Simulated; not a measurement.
# Tl3Lu, r2SCAN: a self-consistent calculation at fixed positions

Program: an electronic-structure code (development build), plane waves with its own PAW datasets. The cell is a known structure type with other elements put in, at an estimated volume. It was generated, and needn't be a real material.

## Input

Lengths are in Å, energies in eV and positions fractional. Keys for the starting density, mixing and convergence are left out.

```yaml
crystal:
  lattice:
    - [4.739758, 0.0, 0.0]
    - [0.0, 4.739758, 0.0]
    - [0.0, 0.0, 4.739758]
  atoms:
    - { symbol: Tl, position: [0.0, 0.5, 0.5] }
    - { symbol: Tl, position: [0.5, 0.0, 0.5] }
    - { symbol: Tl, position: [0.5, 0.5, 0.0] }
    - { symbol: Lu, position: [0.0, 0.0, 0.0] }
kpoints:
  mp_grid: { grid: [4, 4, 4], shift: [0.5, 0.5, 0.5] }
magnetization:
  spin_polarized: false
scf:
  occupations: { method: cold, width: 0.0141 }
  lower_state_search: "off"
hamiltonian:
  pseudopotentials: { kind: paw }
  xc: r2scan
basis:
  ecutwfc: 500
```

## Result

- Free energy: -49119.9464 eV per cell, -12279.9866 eV per atom (its zero depends on the PAW datasets)
- Energy extrapolated to zero smearing: -49119.9460 eV per cell
- Valence electrons: 64
- k-points at the start of the run: 4
- Spin: not polarised

Electrons near each atom are the smooth valence density's integral over a sphere (radii in Å: Tl 1.40, Lu 1.40). The spheres may overlap, only waves up to 11 Å⁻¹ are summed, and the values aren't ionic charges.

| Atom | Electrons |
|---|---|
| Tl 1 | 11.34 |
| Tl 2 | 11.34 |
| Tl 3 | 11.34 |
| Lu 4 | 22.70 |

Long-wave Fourier components of the smooth valence density, as its integral over the cell times exp(-iG·r), in electrons:

| h k l | d, Å | Re | Im |
|---|---|---|---|
| 0 0 1 | 4.740 | 11.1 | 0.00 |
| 0 1 0 | 4.740 | 11.1 | 0.00 |
| 1 0 0 | 4.740 | 11.1 | 0.00 |
| 0 1 1 | 3.352 | 10.3 | 0.00 |
| 0 1 -1 | 3.352 | 10.3 | 0.00 |
| 1 0 1 | 3.352 | 10.3 | 0.00 |
| 1 0 -1 | 3.352 | 10.3 | 0.00 |
| 1 1 0 | 3.352 | 10.3 | 0.00 |
| 1 -1 0 | 3.352 | 10.3 | 0.00 |
| 1 1 1 | 2.736 | 34.8 | 0.00 |
| 1 1 -1 | 2.736 | 34.8 | 0.00 |
| 1 -1 1 | 2.736 | 34.8 | 0.00 |
| 1 -1 -1 | 2.736 | 34.8 | 0.00 |
| 0 0 2 | 2.370 | 29.9 | 0.00 |

This state isn't known to be the ground state.
